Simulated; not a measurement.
# Zr12Rh4, a composed functional: a self-consistent calculation at fixed positions

Program: an electronic-structure code (development build), plane waves with its own PAW datasets. The cell is a known structure type with other elements put in, at an estimated volume. It was generated, and needn't be a real material.

## Input

Lengths are in Å, energies in eV and positions fractional. Keys for the starting density, mixing and convergence are left out.

```yaml
crystal:
  lattice:
    - [0.0, 0.0, 5.676497]
    - [5.40781, -5.40781, 2.838248]
    - [5.40781, 5.40781, -2.838248]
  atoms:
    - { symbol: Zr, position: [0.5476, 0.0, 0.588] }
    - { symbol: Zr, position: [0.4524, 0.588, 0.0] }
    - { symbol: Zr, position: [0.9596, 0.0, 0.412] }
    - { symbol: Zr, position: [0.0404, 0.412, 0.0] }
    - { symbol: Rh, position: [0.0, 0.2919, 0.2919] }
    - { symbol: Rh, position: [0.7081, 0.2919, 0.7081] }
    - { symbol: Rh, position: [0.0, 0.7081, 0.7081] }
    - { symbol: Rh, position: [0.2919, 0.7081, 0.2919] }
    - { symbol: Zr, position: [0.5, 0.3544, 0.3544] }
    - { symbol: Zr, position: [0.1456, 0.3544, 0.6456] }
    - { symbol: Zr, position: [0.5, 0.6456, 0.6456] }
    - { symbol: Zr, position: [0.8544, 0.6456, 0.3544] }
    - { symbol: Zr, position: [0.3562, 0.0, 0.1904] }
    - { symbol: Zr, position: [0.6438, 0.1904, 0.0] }
    - { symbol: Zr, position: [0.1658, 0.0, 0.8096] }
    - { symbol: Zr, position: [0.8342, 0.8096, 0.0] }
kpoints:
  mp_grid: { grid: [4, 3, 3], shift: [0.0, 0.0, 0.0] }
magnetization:
  spin_polarized: false
scf:
  occupations: { method: fermi_dirac }
  lower_state_search: "off"
hamiltonian:
  pseudopotentials: { kind: paw }
  xc: { exchange: r2scan, correlation: pbe }
basis:
  ecutwfc: 500
```

## Result

- Free energy: -75999.1248 eV per cell, -4749.9453 eV per atom (its zero depends on the PAW datasets)
- Energy extrapolated to zero smearing: -75998.8112 eV per cell
- Valence electrons: 212
- k-points at the start of the run: 14
- Spin: not polarised

Electrons near each atom are the smooth valence density's integral over a sphere (radii in Å: Zr 1.40, Rh 1.40). The spheres may overlap, only waves up to 11 Å⁻¹ are summed, and the values aren't ionic charges.

| Atom | Electrons |
|---|---|
| Zr 1 | 10.03 |
| Zr 2 | 10.03 |
| Zr 3 | 10.03 |
| Zr 4 | 10.03 |
| Rh 5 | 16.46 |
| Rh 6 | 16.46 |
| Rh 7 | 16.46 |
| Rh 8 | 16.46 |
| Zr 9 | 10.01 |
| Zr 10 | 10.01 |
| Zr 11 | 10.01 |
| Zr 12 | 10.01 |
| Zr 13 | 10.03 |
| Zr 14 | 10.03 |
| Zr 15 | 10.03 |
| Zr 16 | 10.03 |

Long-wave Fourier components of the smooth valence density, as its integral over the cell times exp(-iG·r), in electrons:

| h k l | d, Å | Re | Im |
|---|---|---|---|
| 0 1 0 | 7.648 | -10.1 | 0.00 |
| 0 0 1 | 7.648 | -10.1 | 0.00 |
| 0 1 1 | 5.408 | -0.39 | 0.00 |
| 0 1 -1 | 5.408 | -0.39 | 0.00 |
| 1 1 0 | 5.026 | 12.1 | 0.00 |
| 1 0 0 | 5.026 | 12.1 | 0.00 |
| 1 0 -1 | 5.026 | 12.1 | 0.00 |
| 1 1 -1 | 5.026 | 12.1 | 0.00 |
| 0 2 0 | 3.824 | -25.8 | 0.00 |
| 0 0 2 | 3.824 | -25.8 | 0.00 |
| 1 0 1 | 3.682 | -16.2 | 0.56 |
| 1 0 -2 | 3.682 | -16.2 | 0.56 |
| 1 1 1 | 3.682 | -16.2 | 0.56 |
| 1 2 0 | 3.682 | -16.2 | -0.56 |

This state isn't known to be the ground state.
